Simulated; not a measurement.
# AuGd2B4Al6, a composed functional: a self-consistent calculation at fixed positions

Program: an electronic-structure code (development build), plane waves with its own PAW datasets. The cell is a known structure type with other elements put in, at an estimated volume. It was generated, and needn't be a real material.

## Input

Lengths are in Å, energies in eV and positions fractional. Keys for the starting density, mixing and convergence are left out.

```yaml
crystal:
  lattice:
    - [3.981553, 0.0, 0.0]
    - [-1.990776, 3.448126, 0.0]
    - [-1.990776, 1.149375, 16.083311]
  atoms:
    - { symbol: Au, position: [0.0, 0.0, 0.0] }
    - { symbol: Gd, position: [0.43407, 0.56593, 0.30231] }
    - { symbol: Gd, position: [0.56593, 0.43407, 0.69769] }
    - { symbol: B, position: [0.13538, 0.86462, 0.40614] }
    - { symbol: B, position: [0.86462, 0.13538, 0.59386] }
    - { symbol: B, position: [0.73343, 0.26657, 0.20019] }
    - { symbol: B, position: [0.26657, 0.73343, 0.79981] }
    - { symbol: Al, position: [0.81469, 0.18531, 0.44397] }
    - { symbol: Al, position: [0.18531, 0.81469, 0.55603] }
    - { symbol: Al, position: [0.68268, 0.31732, 0.04794] }
    - { symbol: Al, position: [0.31732, 0.68268, 0.95206] }
    - { symbol: Al, position: [0.05126, 0.94874, 0.15378] }
    - { symbol: Al, position: [0.94874, 0.05126, 0.84622] }
kpoints:
  mp_grid: { grid: [5, 5, 2], shift: [0.0, 0.0, 0.5] }
magnetization:
  spin_polarized: false
scf:
  occupations: { method: methfessel_paxton, width: 0.0428 }
hamiltonian:
  pseudopotentials: { kind: paw }
  xc: { exchange: r2scan, correlation: pbesol }
basis:
  ecutwfc: 500
```

## Result

- Free energy: -35761.8014 eV per cell, -2750.9078 eV per atom (its zero depends on the PAW datasets)
- Energy extrapolated to zero smearing: -35761.8012 eV per cell
- Valence electrons: 85
- k-points at the start of the run: 15
- Spin: not polarised

Electrons near each atom are the smooth valence density's integral over a sphere (radii in Å: Au 1.40, Gd 1.40, B 1.15, Al 1.40). The spheres may overlap, only waves up to 11 Å⁻¹ are summed, and the values aren't ionic charges.

| Atom | Electrons |
|---|---|
| Au 1 | 18.66 |
| Gd 2 | 15.78 |
| Gd 3 | 15.78 |
| B 4 | 2.61 |
| B 5 | 2.61 |
| B 6 | 2.58 |
| B 7 | 2.58 |
| Al 8 | 2.09 |
| Al 9 | 2.09 |
| Al 10 | 2.62 |
| Al 11 | 2.62 |
| Al 12 | 2.19 |
| Al 13 | 2.19 |

Long-wave Fourier components of the smooth valence density, as its integral over the cell times exp(-iG·r), in electrons:

| h k l | d, Å | Re | Im |
|---|---|---|---|
| 0 0 1 | 16.083 | 7.54 | 0.00 |
| 0 0 2 | 8.042 | -4.80 | 0.00 |
| 0 0 3 | 5.361 | 34.8 | 0.00 |
| 0 0 4 | 4.021 | 18.8 | 0.00 |
| 0 1 0 | 3.439 | -4.85 | 0.00 |
| 1 0 0 | 3.439 | -4.85 | 0.00 |
| 1 -1 -1 | 3.439 | -4.90 | 0.00 |
| 0 1 1 | 3.413 | 23.9 | 0.00 |
| 1 0 -1 | 3.413 | 23.9 | 0.00 |
| 1 -1 0 | 3.413 | 24.0 | 0.00 |
| 0 1 -1 | 3.315 | 10.7 | 0.00 |
| 1 0 1 | 3.315 | 10.7 | 0.00 |
| 1 -1 -2 | 3.315 | 10.8 | 0.00 |
| 0 1 2 | 3.247 | 20.1 | 0.00 |

This state isn't known to be the ground state.
